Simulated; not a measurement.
# Os2Sb4, a composed functional: a self-consistent calculation at fixed positions

Program: an electronic-structure code (development build), plane waves with its own PAW datasets. The cell is a known structure type with other elements put in, then strained and with its atoms displaced. It was generated, and needn't be a real material.

## Input

Lengths are in Å, energies in eV and positions fractional. Keys for the starting density, mixing and convergence are left out.

```yaml
crystal:
  lattice:
    - [6.022108, -0.066665, -0.092403]
    - [-0.076144, 6.883416, -0.069799]
    - [-0.051178, -0.033846, 3.19643]
  atoms:
    - { symbol: Os, position: [0.994507, 0.995032, 0.999521] }
    - { symbol: Os, position: [0.503425, 0.500074, 0.495309] }
    - { symbol: Sb, position: [0.166145, 0.358023, 0.002882] }
    - { symbol: Sb, position: [0.826461, 0.638296, 0.989797] }
    - { symbol: Sb, position: [0.666615, 0.133082, 0.505884] }
    - { symbol: Sb, position: [0.330411, 0.864598, 0.496984] }
kpoints:
  mp_grid: { grid: [3, 3, 6], shift: [0.5, 0.0, 0.0] }
magnetization:
  spin_polarized: false
scf:
  occupations: { method: fermi_dirac, width: 0.0139 }
  lower_state_search: "off"
hamiltonian:
  pseudopotentials: { kind: paw }
  xc:
    exchange: { pbe: { weight: 1.0, kappa: 0.921, mu: 0.2274 } }
    correlation: pbe
basis:
  ecutwfc: 420
```

## Result

- Free energy: -48773.5929 eV per cell, -8128.9321 eV per atom (its zero depends on the PAW datasets)
- Energy extrapolated to zero smearing: -48773.5929 eV per cell
- Valence electrons: 92
- k-points at the start of the run: 28
- Spin: not polarised

Electrons near each atom are the smooth valence density's integral over a sphere (radii in Å: Os 1.40, Sb 1.40). The spheres may overlap, only waves up to 11 Å⁻¹ are summed, and the values aren't ionic charges.

| Atom | Electrons |
|---|---|
| Os 1 | 14.86 |
| Os 2 | 14.84 |
| Sb 3 | 13.20 |
| Sb 4 | 13.27 |
| Sb 5 | 13.23 |
| Sb 6 | 13.22 |

Long-wave Fourier components of the smooth valence density, as its integral over the cell times exp(-iG·r), in electrons:

| h k l | d, Å | Re | Im |
|---|---|---|---|
| 0 1 0 | 6.881 | 0.72 | 0.39 |
| 1 0 0 | 6.019 | -0.25 | 0.95 |
| 1 -1 0 | 4.582 | 10.8 | -0.17 |
| 1 1 0 | 4.480 | 9.47 | -0.13 |
| 0 2 0 | 3.441 | 14.6 | 0.51 |
| 0 0 1 | 3.195 | 0.00 | 0.34 |
| 1 -2 0 | 3.017 | -31.1 | 0.00 |
| 2 0 0 | 3.009 | -0.47 | -0.38 |
| 1 2 0 | 2.958 | 29.4 | 2.08 |
| 0 1 -1 | 2.921 | -4.66 | -0.09 |
| 0 1 1 | 2.874 | -5.05 | 0.17 |
| 1 0 -1 | 2.860 | 35.1 | -0.01 |
| 1 0 1 | 2.785 | 32.1 | 0.73 |
| 2 -1 0 | 2.780 | 21.4 | 1.31 |

This state isn't known to be the ground state.
